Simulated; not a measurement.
# Li8, a composed functional: a self-consistent calculation at fixed positions

Program: an electronic-structure code (development build), plane waves with its own PAW datasets. The cell is strained, with displaced atoms. It was generated, and needn't be a real material.

## Input

Lengths are in Å, energies in eV and positions fractional. Keys for the starting density, mixing and convergence are left out.

```yaml
crystal:
  lattice:
    - [-2.211738, 4.535417, 2.220252]
    - [4.456561, 0.025802, 4.421985]
    - [2.235872, 4.533749, -2.192782]
  atoms:
    - { symbol: Li, position: [0.9968, 0.98445, 0.025316] }
    - { symbol: Li, position: [0.010028, 0.494395, 0.014844] }
    - { symbol: Li, position: [0.481873, 0.501944, 0.494946] }
    - { symbol: Li, position: [0.508264, 0.737566, 0.001661] }
    - { symbol: Li, position: [0.515087, 0.978135, 0.497724] }
    - { symbol: Li, position: [0.474806, 0.239663, 0.990956] }
    - { symbol: Li, position: [0.980921, 0.253249, 0.492331] }
    - { symbol: Li, position: [0.005917, 0.732259, 0.493916] }
kpoints:
  mp_grid: { grid: [4, 3, 4], shift: [0.0, 0.0, 0.5] }
magnetization:
  spin_polarized: false
scf:
  occupations: { method: cold, width: 0.026 }
  lower_state_search: "off"
hamiltonian:
  pseudopotentials: { kind: paw }
  xc: { exchange: { slater: 0.74, pbe: 0.26 }, correlation: vwn5 }
basis:
  ecutwfc: 420
```

## Result

- Free energy: -1624.5410 eV per cell, -203.0676 eV per atom (its zero depends on the PAW datasets)
- Energy extrapolated to zero smearing: -1624.5407 eV per cell
- Valence electrons: 24
- k-points at the start of the run: 24
- Spin: not polarised

Electrons near each atom are the smooth valence density's integral over a sphere (radii in Å: Li 1.40). The spheres may overlap, only waves up to 11 Å⁻¹ are summed, and the values aren't ionic charges.

| Atom | Electrons |
|---|---|
| Li 1 | 2.45 |
| Li 2 | 2.47 |
| Li 3 | 2.47 |
| Li 4 | 2.47 |
| Li 5 | 2.45 |
| Li 6 | 2.45 |
| Li 7 | 2.45 |
| Li 8 | 2.47 |

Long-wave Fourier components of the smooth valence density, as its integral over the cell times exp(-iG·r), in electrons:

| h k l | d, Å | Re | Im |
|---|---|---|---|
| 0 1 0 | 6.278 | -0.42 | 0.54 |
| 1 0 0 | 5.156 | 0.04 | -0.21 |
| 0 0 1 | 5.153 | -0.04 | -0.83 |
| 1 0 1 | 4.535 | 0.01 | -1.27 |
| 0 1 1 | 4.005 | 0.40 | -0.25 |
| 1 -1 0 | 3.988 | -0.09 | 0.82 |
| 1 1 0 | 3.981 | -0.39 | 0.40 |
| 0 1 -1 | 3.962 | 0.09 | -0.10 |
| 1 1 1 | 3.690 | -0.58 | -0.08 |
| 1 -1 1 | 3.662 | 1.16 | -0.82 |
| 0 2 0 | 3.139 | -0.02 | 0.08 |
| 1 0 -1 | 3.133 | -0.03 | 0.23 |
| 1 -1 -1 | 2.812 | 0.69 | -0.47 |
| 1 1 -1 | 2.794 | -0.31 | 0.26 |

This state isn't known to be the ground state.
